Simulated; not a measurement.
# Cu4Sc4O8, PBE +U: a self-consistent calculation at fixed positions

Program: an electronic-structure code (development build), plane waves with its own PAW datasets. The cell matches entry 4000162 of the Crystallography Open Database, at 1.033 times its volume per atom.

## Input

Lengths are in Å, energies in eV and positions fractional. Keys for the starting density, mixing and convergence are left out.

```yaml
crystal:
  lattice:
    - [1.62683369, 2.81775563, 0.0]
    - [4.88050108, -2.81775563, 0.0]
    - [0.0, 0.0, 11.53069311]
  atoms:
    - { symbol: Cu, position: [0.0, 0.3333, 0.25] }
    - { symbol: Cu, position: [0.5, 0.8333, 0.25] }
    - { symbol: Cu, position: [0.49995, 0.16665, 0.75] }
    - { symbol: Cu, position: [0.99995, 0.66665, 0.75] }
    - { symbol: Sc, position: [0.0, 0.0, 0.0] }
    - { symbol: Sc, position: [0.5, 0.5, 0.0] }
    - { symbol: Sc, position: [0.0, 0.0, 0.5] }
    - { symbol: Sc, position: [0.5, 0.5, 0.5] }
    - { symbol: O, position: [0.0, 0.3333, 0.08953] }
    - { symbol: O, position: [0.5, 0.8333, 0.08953] }
    - { symbol: O, position: [0.49995, 0.16665, 0.58953] }
    - { symbol: O, position: [0.99995, 0.66665, 0.58953] }
    - { symbol: O, position: [0.0, 0.3333, 0.41047] }
    - { symbol: O, position: [0.5, 0.8333, 0.41047] }
    - { symbol: O, position: [5.0e-05, 0.66665, 0.91047] }
    - { symbol: O, position: [0.50005, 0.16665, 0.91047] }
kpoints:
  mp_grid: { grid: [6, 3, 2], shift: [0.5, 0.5, 0.0] }
magnetization:
  spin_polarized: true
scf:
  occupations: { method: methfessel_paxton, width: 0.0389 }
hamiltonian:
  pseudopotentials: { kind: paw }
  xc: pbe
  hubbard:
    projectors: all-electron-ortho-atomic
    sites: [{ species: Cu, l: d, u_eff: 4.44 }]
basis:
  ecutwfc: 420
```

## Result

- Free energy: -39599.1681 eV per cell, -2474.9480 eV per atom (its zero depends on the PAW datasets)
- Energy extrapolated to zero smearing: -39599.1681 eV per cell
- Valence electrons: 168
- k-points at the start of the run: 18
- Spin: collinear, with every site's spin moment under 0.01 μB

Electrons near each atom are the smooth valence density's integral over a sphere (radii in Å: Cu 1.40, Sc 1.40, O 0.95). The spheres may overlap, only waves up to 11 Å⁻¹ are summed, and the values aren't ionic charges.

| Atom | Electrons |
|---|---|
| Cu 1 | 18.94 |
| Cu 2 | 18.94 |
| Cu 3 | 18.94 |
| Cu 4 | 18.94 |
| Sc 5 | 9.87 |
| Sc 6 | 9.87 |
| Sc 7 | 9.87 |
| Sc 8 | 9.87 |
| O 9 | 5.74 |
| O 10 | 5.74 |
| O 11 | 5.74 |
| O 12 | 5.74 |
| O 13 | 5.74 |
| O 14 | 5.74 |
| O 15 | 5.74 |
| O 16 | 5.74 |

Long-wave Fourier components of the smooth valence density, as its integral over the cell times exp(-iG·r), in electrons:

| h k l | d, Å | Re | Im |
|---|---|---|---|
| 0 0 2 | 5.765 | -14.3 | 0.00 |
| 0 0 4 | 2.883 | 59.8 | 0.00 |
| 0 2 0 | 2.818 | -21.9 | -0.01 |
| 1 1 0 | 2.818 | -21.9 | -0.01 |
| 1 -1 0 | 2.818 | -21.9 | 0.00 |
| 0 2 1 | 2.737 | 63.9 | 0.02 |
| 0 2 -1 | 2.737 | -63.9 | -0.02 |
| 1 1 1 | 2.737 | -63.9 | -0.02 |
| 1 1 -1 | 2.737 | 63.9 | 0.02 |
| 1 -1 1 | 2.737 | 63.9 | 0.00 |
| 1 -1 -1 | 2.737 | -63.9 | 0.00 |
| 0 2 2 | 2.532 | 41.4 | 0.01 |
| 0 2 -2 | 2.532 | 41.4 | 0.01 |
| 1 1 2 | 2.532 | 41.4 | 0.01 |

This state isn't known to be the ground state.
